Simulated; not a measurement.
# I6Se4, r2SCAN: a self-consistent calculation at fixed positions

Program: an electronic-structure code (development build), plane waves with its own PAW datasets. The cell is a known structure type with other elements put in, at an estimated volume. It was generated, and needn't be a real material.

## Input

Lengths are in Å, energies in eV and positions fractional. Keys for the starting density, mixing and convergence are left out.

```yaml
crystal:
  lattice:
    - [8.255981, 0.0, 0.0]
    - [0.0, 8.255981, 0.0]
    - [0.0, 0.0, 5.364027]
  atoms:
    - { symbol: I, position: [0.0, 0.0, 0.0] }
    - { symbol: I, position: [0.5, 0.5, 0.0] }
    - { symbol: I, position: [0.353, 0.853, 0.25] }
    - { symbol: I, position: [0.853, 0.647, 0.75] }
    - { symbol: I, position: [0.647, 0.147, 0.25] }
    - { symbol: I, position: [0.147, 0.353, 0.75] }
    - { symbol: Se, position: [0.225, 0.725, 0.75] }
    - { symbol: Se, position: [0.725, 0.775, 0.25] }
    - { symbol: Se, position: [0.775, 0.275, 0.75] }
    - { symbol: Se, position: [0.275, 0.225, 0.25] }
kpoints:
  mp_grid: { grid: [2, 2, 4], shift: [0.5, 0.5, 0.0] }
magnetization:
  spin_polarized: false
scf:
  occupations: { method: fermi_dirac }
  lower_state_search: "off"
hamiltonian:
  pseudopotentials: { kind: paw }
  xc: r2scan
basis:
  ecutwfc: 500
```

## Result

- Free energy: -67072.6330 eV per cell, -6707.2633 eV per atom (its zero depends on the PAW datasets)
- Energy extrapolated to zero smearing: -67072.4497 eV per cell
- Valence electrons: 166
- k-points at the start of the run: 3
- Spin: not polarised

Electrons near each atom are the smooth valence density's integral over a sphere (radii in Å: I 1.40, Se 1.40). The spheres may overlap, only waves up to 11 Å⁻¹ are summed, and the values aren't ionic charges.

| Atom | Electrons |
|---|---|
| I 1 | 14.96 |
| I 2 | 14.96 |
| I 3 | 14.93 |
| I 4 | 14.93 |
| I 5 | 14.93 |
| I 6 | 14.93 |
| Se 7 | 14.65 |
| Se 8 | 14.65 |
| Se 9 | 14.65 |
| Se 10 | 14.65 |

Long-wave Fourier components of the smooth valence density, as its integral over the cell times exp(-iG·r), in electrons:

| h k l | d, Å | Re | Im |
|---|---|---|---|
| 1 1 0 | 5.838 | 6.55 | 0.00 |
| 1 -1 0 | 5.838 | 6.55 | 0.00 |
| 0 0 1 | 5.364 | 28.1 | 0.00 |
| 0 1 1 | 4.498 | 0.00 | -39.7 |
| 0 1 -1 | 4.498 | 0.00 | 39.7 |
| 1 0 1 | 4.498 | 0.00 | 39.7 |
| 1 0 -1 | 4.498 | 0.00 | -39.7 |
| 0 2 0 | 4.128 | -37.0 | 0.00 |
| 2 0 0 | 4.128 | -37.0 | 0.00 |
| 1 1 1 | 3.950 | 24.5 | 17.7 |
| 1 1 -1 | 3.950 | 24.5 | -17.7 |
| 1 -1 1 | 3.950 | 24.5 | -17.7 |
| 1 -1 -1 | 3.950 | 24.5 | 17.7 |
| 1 2 0 | 3.692 | 21.1 | 0.00 |

This state isn't known to be the ground state.
